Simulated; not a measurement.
# Si6V10, r2SCAN: a self-consistent calculation at fixed positions

Program: an electronic-structure code (development build), plane waves with its own PAW datasets. The cell is a slab in vacuum. It was generated, and needn't be a real material.

## Input

Lengths are in Å, energies in eV and positions fractional. Keys for the starting density, mixing and convergence are left out.

```yaml
crystal:
  lattice:
    - [7.13057, 0.0, 0.0]
    - [1.920953, -4.797811, 0.0]
    - [0.0, 0.0, 17.435253]
  atoms:
    - { symbol: Si, position: [0.998027, 0.091781, 0.08764] }
    - { symbol: Si, position: [0.008714, 0.639918, 0.096799] }
    - { symbol: Si, position: [0.503321, 0.636015, 0.040946] }
    - { symbol: Si, position: [0.160277, 0.767052, 0.288398] }
    - { symbol: Si, position: [0.529031, 0.111575, 0.154444] }
    - { symbol: Si, position: [0.833989, 0.427349, 0.279566] }
    - { symbol: V, position: [0.824362, 0.953557, 0.207458] }
    - { symbol: V, position: [0.68775, 0.020752, 0.035262] }
    - { symbol: V, position: [0.160484, 0.239573, 0.369034] }
    - { symbol: V, position: [0.263602, 0.739499, 0.151676] }
    - { symbol: V, position: [0.296143, 0.212449, 0.036117] }
    - { symbol: V, position: [0.849178, 0.949533, 0.363499] }
    - { symbol: V, position: [0.715523, 0.529149, 0.147342] }
    - { symbol: V, position: [0.170847, 0.300617, 0.19309] }
    - { symbol: V, position: [0.508484, 0.427279, 0.287703] }
    - { symbol: V, position: [0.507335, 0.903593, 0.292262] }
kpoints:
  mp_grid: { grid: [3, 4, 1], shift: [0.0, 0.0, 0.0] }
magnetization:
  spin_polarized: false
scf:
  occupations: { method: fermi_dirac }
  lower_state_search: "off"
hamiltonian:
  pseudopotentials: { kind: paw }
  xc: r2scan
basis:
  ecutwfc: 500
```

## Result

- Free energy: -32995.5372 eV per cell, -2062.2211 eV per atom (its zero depends on the PAW datasets)
- Energy extrapolated to zero smearing: -32995.2083 eV per cell
- Valence electrons: 154
- k-points at the start of the run: 7
- Spin: not polarised

Electrons near each atom are the smooth valence density's integral over a sphere (radii in Å: Si 1.40, V 1.40). The spheres may overlap, only waves up to 11 Å⁻¹ are summed, and the values aren't ionic charges.

| Atom | Electrons |
|---|---|
| Si 1 | 3.70 |
| Si 2 | 3.89 |
| Si 3 | 3.30 |
| Si 4 | 3.47 |
| Si 5 | 3.86 |
| Si 6 | 3.51 |
| V 7 | 12.42 |
| V 8 | 12.08 |
| V 9 | 11.70 |
| V 10 | 12.44 |
| V 11 | 11.96 |
| V 12 | 11.85 |
| V 13 | 12.31 |
| V 14 | 12.21 |
| V 15 | 12.23 |
| V 16 | 12.10 |

Long-wave Fourier components of the smooth valence density, as its integral over the cell times exp(-iG·r), in electrons:

| h k l | d, Å | Re | Im |
|---|---|---|---|
| 0 0 1 | 17.435 | 35.3 | -111 |
| 0 0 2 | 8.718 | -31.2 | -20.6 |
| 1 0 0 | 6.620 | -7.78 | 0.89 |
| 1 0 1 | 6.189 | -7.75 | 3.48 |
| 1 0 -1 | 6.189 | -10.6 | -4.44 |
| 0 0 3 | 5.812 | 13.8 | -8.31 |
| 1 0 2 | 5.272 | 0.94 | -0.78 |
| 1 0 -2 | 5.272 | 3.23 | -4.54 |
| 1 1 0 | 4.830 | -12.8 | 10.2 |
| 0 1 0 | 4.798 | 17.5 | -9.70 |
| 1 1 1 | 4.655 | -1.29 | 7.96 |
| 1 1 -1 | 4.655 | -9.20 | 0.38 |
| 0 1 1 | 4.626 | -1.33 | -8.68 |
| 0 1 -1 | 4.626 | 2.80 | 6.10 |

This state isn't known to be the ground state.
